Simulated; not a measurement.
# Rb2Sc2S4, PBEsol: a self-consistent calculation at fixed positions

Program: an electronic-structure code (development build), plane waves with its own PAW datasets. The cell is strained, with displaced atoms. It was generated, and needn't be a real material.

## Input

Lengths are in Å, energies in eV and positions fractional. Keys for the starting density, mixing and convergence are left out.

```yaml
crystal:
  lattice:
    - [5.848278, 3.369747, 0.016418]
    - [-1.951659, 3.373615, 0.001164]
    - [1.964465, 1.134586, 7.667626]
  atoms:
    - { symbol: Rb, position: [0.002758, 0.992884, 0.99703], spin: 0.125 }
    - { symbol: Rb, position: [0.49476, 0.522198, 0.995046], spin: 0.125 }
    - { symbol: Sc, position: [0.011692, 0.512084, 0.52386], spin: 0.125 }
    - { symbol: Sc, position: [0.490471, 0.998944, 0.486014], spin: 0.125 }
    - { symbol: S, position: [0.278605, 0.552358, 0.6742], spin: 0.125 }
    - { symbol: S, position: [0.766721, 0.048162, 0.679955], spin: 0.125 }
    - { symbol: S, position: [0.2469, 0.014959, 0.319279], spin: 0.125 }
    - { symbol: S, position: [0.741974, 0.471635, 0.311252], spin: 0.125 }
kpoints:
  mp_grid: { grid: [3, 5, 3], shift: [0.0, 0.5, 0.5] }
magnetization:
  spin_polarized: true
scf:
  occupations: { method: fermi_dirac, width: 0.0783 }
hamiltonian:
  pseudopotentials: { kind: paw }
  xc: pbesol
basis:
  ecutwfc: 420
total_charge: -1.0
```

## Result

- Free energy: -14201.9469 eV per cell, -1775.2434 eV per atom (its zero depends on the PAW datasets)
- Energy extrapolated to zero smearing: -14201.9089 eV per cell
- Valence electrons: 65
- k-points at the start of the run: 23
- Spin: collinear, with every site's spin moment under 0.01 μB

Electrons near each atom are the smooth valence density's integral over a sphere (radii in Å: Rb 1.40, Sc 1.40, S 1.32). The spheres may overlap, only waves up to 11 Å⁻¹ are summed, and the values aren't ionic charges.

| Atom | Electrons |
|---|---|
| Rb 1 | 7.51 |
| Rb 2 | 7.51 |
| Sc 3 | 9.60 |
| Sc 4 | 9.67 |
| S 5 | 5.46 |
| S 6 | 5.38 |
| S 7 | 5.42 |
| S 8 | 5.34 |

Long-wave Fourier components of the smooth valence density, as its integral over the cell times exp(-iG·r), in electrons:

| h k l | d, Å | Re | Im |
|---|---|---|---|
| 0 0 1 | 7.662 | -13.2 | 0.74 |
| 1 0 0 | 6.468 | -0.55 | -1.52 |
| 1 0 1 | 5.833 | 0.35 | 3.15 |
| 1 0 -1 | 4.365 | 0.24 | -0.60 |
| 0 1 0 | 3.897 | 0.15 | 0.69 |
| 0 0 2 | 3.831 | 15.4 | -0.83 |
| 1 0 2 | 3.808 | 0.06 | -5.29 |
| 0 1 1 | 3.475 | -1.12 | -1.01 |
| 0 1 -1 | 3.473 | 0.89 | 2.23 |
| 2 0 1 | 3.341 | -0.56 | 0.69 |
| 1 -1 0 | 3.341 | -5.49 | 0.09 |
| 1 1 0 | 3.336 | -0.85 | -0.39 |
| 1 -1 1 | 3.242 | 11.9 | -0.47 |
| 1 1 1 | 3.239 | 10.4 | 0.91 |

This state isn't known to be the ground state.
